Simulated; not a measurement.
# PbTiO3, a composed functional: a self-consistent calculation at fixed positions

Program: an electronic-structure code (development build), plane waves with its own PAW datasets. The cell matches entry 2107532 of the Crystallography Open Database, at 1.026 times its volume per atom.

## Input

Lengths are in Å, energies in eV and positions fractional. Keys for the starting density, mixing and convergence are left out.

```yaml
crystal:
  lattice:
    - [4.000935, 0.0, 0.0]
    - [0.0, 4.000935, 0.0]
    - [0.0, 0.0, 4.000935]
  atoms:
    - { symbol: Pb, position: [0.0, 0.0, 0.0], spin: 0.0 }
    - { symbol: Ti, position: [0.5, 0.5, 0.5], spin: 1.0 }
    - { symbol: O, position: [0.0, 0.5, 0.5], spin: 0.0 }
    - { symbol: O, position: [0.5, 0.0, 0.5], spin: 0.0 }
    - { symbol: O, position: [0.5, 0.5, 0.0], spin: 0.0 }
kpoints:
  mp_grid: { grid: [3, 3, 3], shift: [0, 0, 0] }
magnetization:
  spin_polarized: true
scf:
  occupations: { method: fermi_dirac }
hamiltonian:
  pseudopotentials: { kind: paw }
  xc: { preset: r2scan0, exx: 0.22 }
basis:
  ecutwfc: 500
```

## Result

The hybrid ran on the mesh above. Its free energy and density were then corrected to a 5×5×5 mesh, by adding the change that an r2SCAN run showed between the two meshes.

- Free energy: -16130.8950 eV per cell, -3226.1790 eV per atom (its zero depends on the PAW datasets)
- Valence electrons: 44
- k-points at the start of the run: 4
- Spin: collinear, with every site's spin moment under 0.01 μB

Electrons near each atom are the smooth valence density's integral over a sphere (radii in Å: Pb 1.40, Ti 1.40, O 0.95). The spheres may overlap, only waves up to 11 Å⁻¹ are summed, and the values aren't ionic charges.

| Atom | Electrons |
|---|---|
| Pb 1 | 11.72 |
| Ti 2 | 11.51 |
| O 3 | 5.73 |
| O 4 | 5.73 |
| O 5 | 5.73 |

Long-wave Fourier components of the smooth valence density, as its integral over the cell times exp(-iG·r), in electrons:

| h k l | d, Å | Re | Im |
|---|---|---|---|
| 0 0 1 | 4.001 | -4.31 | 0.00 |
| 0 1 0 | 4.001 | -4.31 | 0.00 |
| 1 0 0 | 4.001 | -4.31 | 0.00 |
| 0 1 1 | 2.829 | 9.34 | 0.00 |
| 0 1 -1 | 2.829 | 9.34 | 0.00 |
| 1 0 1 | 2.829 | 9.34 | 0.00 |
| 1 0 -1 | 2.829 | 9.34 | 0.00 |
| 1 1 0 | 2.829 | 9.34 | 0.00 |
| 1 -1 0 | 2.829 | 9.34 | 0.00 |
| 1 1 1 | 2.310 | 10.8 | 0.00 |
| 1 1 -1 | 2.310 | 10.8 | 0.00 |
| 1 -1 1 | 2.310 | 10.8 | 0.00 |
| 1 -1 -1 | 2.310 | 10.8 | 0.00 |
| 0 0 2 | 2.001 | 18.2 | 0.00 |

This state isn't known to be the ground state. A hybrid can settle in a wrong state on a partly filled d or f shell, so these values are doubtful.
